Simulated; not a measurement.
# Ba2Co2S3, a composed functional: a self-consistent calculation at fixed positions

Program: an electronic-structure code (development build), plane waves with its own PAW datasets. The cell is a crystal's, with a point defect. It was generated, and needn't be a real material.

## Input

Lengths are in Å, energies in eV and positions fractional. Keys for the starting density, mixing and convergence are left out.

```yaml
crystal:
  lattice:
    - [4.706043, -0.020931, 0.041715]
    - [-0.040906, 9.13529, -0.011134]
    - [0.006389, -0.005536, 4.648476]
  atoms:
    - { symbol: Ba, position: [0.770907, 0.185308, 0.760604] }
    - { symbol: Ba, position: [0.295543, 0.788174, 0.261281] }
    - { symbol: Co, position: [0.821368, 0.586228, 0.790024] }
    - { symbol: Co, position: [0.256603, 0.40533, 0.266314] }
    - { symbol: S, position: [0.763557, 0.859977, 0.761954] }
    - { symbol: S, position: [0.2346, 0.165096, 0.231347] }
    - { symbol: S, position: [0.753624, 0.513233, 0.314247] }
kpoints:
  mp_grid: { grid: [4, 2, 4], shift: [0.0, 0.5, 0.5] }
magnetization:
  spin_polarized: false
scf:
  occupations: { method: fermi_dirac }
  lower_state_search: "off"
hamiltonian:
  pseudopotentials: { kind: paw }
  xc:
    exchange: { pbe: { weight: 1.0, kappa: 0.517, mu: 0.1454 } }
    correlation: lyp
basis:
  ecutwfc: 420
```

## Result

- Free energy: -24585.3149 eV per cell, -3512.1878 eV per atom (its zero depends on the PAW datasets)
- Energy extrapolated to zero smearing: -24585.1009 eV per cell
- Valence electrons: 72
- k-points at the start of the run: 16
- Spin: not polarised

Electrons near each atom are the smooth valence density's integral over a sphere (radii in Å: Ba 1.40, Co 1.39, S 1.32). The spheres may overlap, only waves up to 11 Å⁻¹ are summed, and the values aren't ionic charges.

| Atom | Electrons |
|---|---|
| Ba 1 | 7.33 |
| Ba 2 | 7.30 |
| Co 3 | 16.22 |
| Co 4 | 16.30 |
| S 5 | 5.26 |
| S 6 | 5.33 |
| S 7 | 5.25 |

Long-wave Fourier components of the smooth valence density, as its integral over the cell times exp(-iG·r), in electrons:

| h k l | d, Å | Re | Im |
|---|---|---|---|
| 0 1 0 | 9.135 | -21.2 | -0.32 |
| 1 0 0 | 4.706 | 5.81 | 3.07 |
| 0 0 1 | 4.648 | 1.32 | -4.22 |
| 0 2 0 | 4.567 | 4.33 | -1.12 |
| 1 -1 0 | 4.199 | 7.11 | -2.97 |
| 1 1 0 | 4.168 | -16.3 | -0.31 |
| 0 1 -1 | 4.147 | 11.4 | -3.18 |
| 0 1 1 | 4.139 | -11.1 | 6.48 |
| 1 0 1 | 3.324 | -34.3 | 11.1 |
| 1 -2 0 | 3.292 | -19.1 | 11.6 |
| 1 0 -1 | 3.290 | 37.2 | -4.11 |
| 1 2 0 | 3.263 | 24.9 | -1.31 |
| 0 2 -1 | 3.262 | -22.1 | -4.49 |
| 0 2 1 | 3.254 | 21.6 | -4.18 |

This state isn't known to be the ground state.
